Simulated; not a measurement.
# In2N4S4C4, a composed functional: a self-consistent calculation at fixed positions

Program: an electronic-structure code (development build), plane waves with its own PAW datasets. The cell is a known structure type with other elements put in, at an estimated volume. It was generated, and needn't be a real material.

## Input

Lengths are in Å, energies in eV and positions fractional. Keys for the starting density, mixing and convergence are left out.

```yaml
crystal:
  lattice:
    - [5.670083, 0.0, 0.0]
    - [-0.286277, 4.9201, 0.0]
    - [1.889234, 1.33822, 9.986332]
  atoms:
    - { symbol: In, position: [0.1862, 0.1712, 0.2562] }
    - { symbol: In, position: [0.8138, 0.8288, 0.7438] }
    - { symbol: "N", position: [0.775, 0.083, 0.907] }
    - { symbol: "N", position: [0.225, 0.917, 0.093] }
    - { symbol: "N", position: [0.413, 0.863, 0.348] }
    - { symbol: "N", position: [0.587, 0.137, 0.652] }
    - { symbol: S, position: [0.8602, 0.7348, 0.4042] }
    - { symbol: S, position: [0.1398, 0.2652, 0.5958] }
    - { symbol: C, position: [0.597, 0.814, 0.371] }
    - { symbol: C, position: [0.403, 0.186, 0.629] }
    - { symbol: C, position: [0.747, 0.203, 0.999] }
    - { symbol: C, position: [0.253, 0.797, 0.001] }
    - { symbol: S, position: [0.7159, 0.3773, 0.1245] }
    - { symbol: S, position: [0.2841, 0.6227, 0.8755] }
kpoints:
  mp_grid: { grid: [3, 4, 2], shift: [0.0, 0.5, 0.5] }
magnetization:
  spin_polarized: false
scf:
  occupations: { method: fermi_dirac, width: 0.0392 }
  lower_state_search: "off"
hamiltonian:
  pseudopotentials: { kind: paw }
  xc:
    exchange: { pbe: { weight: 1.0, kappa: 0.628, mu: 0.1852 } }
    correlation: lda
basis:
  ecutwfc: 420
```

## Result

- Free energy: -17450.1451 eV per cell, -1246.4389 eV per atom (its zero depends on the PAW datasets)
- Energy extrapolated to zero smearing: -17450.1293 eV per cell
- Valence electrons: 86
- k-points at the start of the run: 12
- Spin: not polarised

Electrons near each atom are the smooth valence density's integral over a sphere (radii in Å: In 1.40, N 1.02, S 1.32, C 1.06). The spheres may overlap, only waves up to 11 Å⁻¹ are summed, and the values aren't ionic charges.

| Atom | Electrons |
|---|---|
| In 1 | 11.31 |
| In 2 | 11.31 |
| N 3 | 5.38 |
| N 4 | 5.38 |
| N 5 | 5.41 |
| N 6 | 5.41 |
| S 7 | 5.60 |
| S 8 | 5.60 |
| C 9 | 4.95 |
| C 10 | 4.95 |
| C 11 | 4.91 |
| C 12 | 4.91 |
| S 13 | 5.64 |
| S 14 | 5.64 |

Long-wave Fourier components of the smooth valence density, as its integral over the cell times exp(-iG·r), in electrons:

| h k l | d, Å | Re | Im |
|---|---|---|---|
| 0 0 1 | 9.986 | 2.62 | 0.00 |
| 1 0 0 | 5.554 | 0.59 | 0.00 |
| 1 0 1 | 5.309 | -12.4 | 0.00 |
| 0 0 2 | 4.993 | -10.6 | 0.00 |
| 0 1 0 | 4.877 | 20.0 | 0.00 |
| 0 1 1 | 4.631 | -6.01 | 0.00 |
| 1 0 -1 | 4.499 | 17.1 | 0.00 |
| 0 1 -1 | 4.169 | 3.95 | 0.00 |
| 1 0 2 | 4.131 | -6.02 | 0.00 |
| 1 -1 0 | 3.824 | 4.55 | 0.00 |
| 0 1 2 | 3.746 | -23.2 | 0.00 |
| 1 -1 1 | 3.605 | -17.5 | 0.00 |
| 1 1 1 | 3.577 | -3.66 | 0.00 |
| 1 -1 -1 | 3.537 | -4.33 | 0.00 |

This state isn't known to be the ground state.
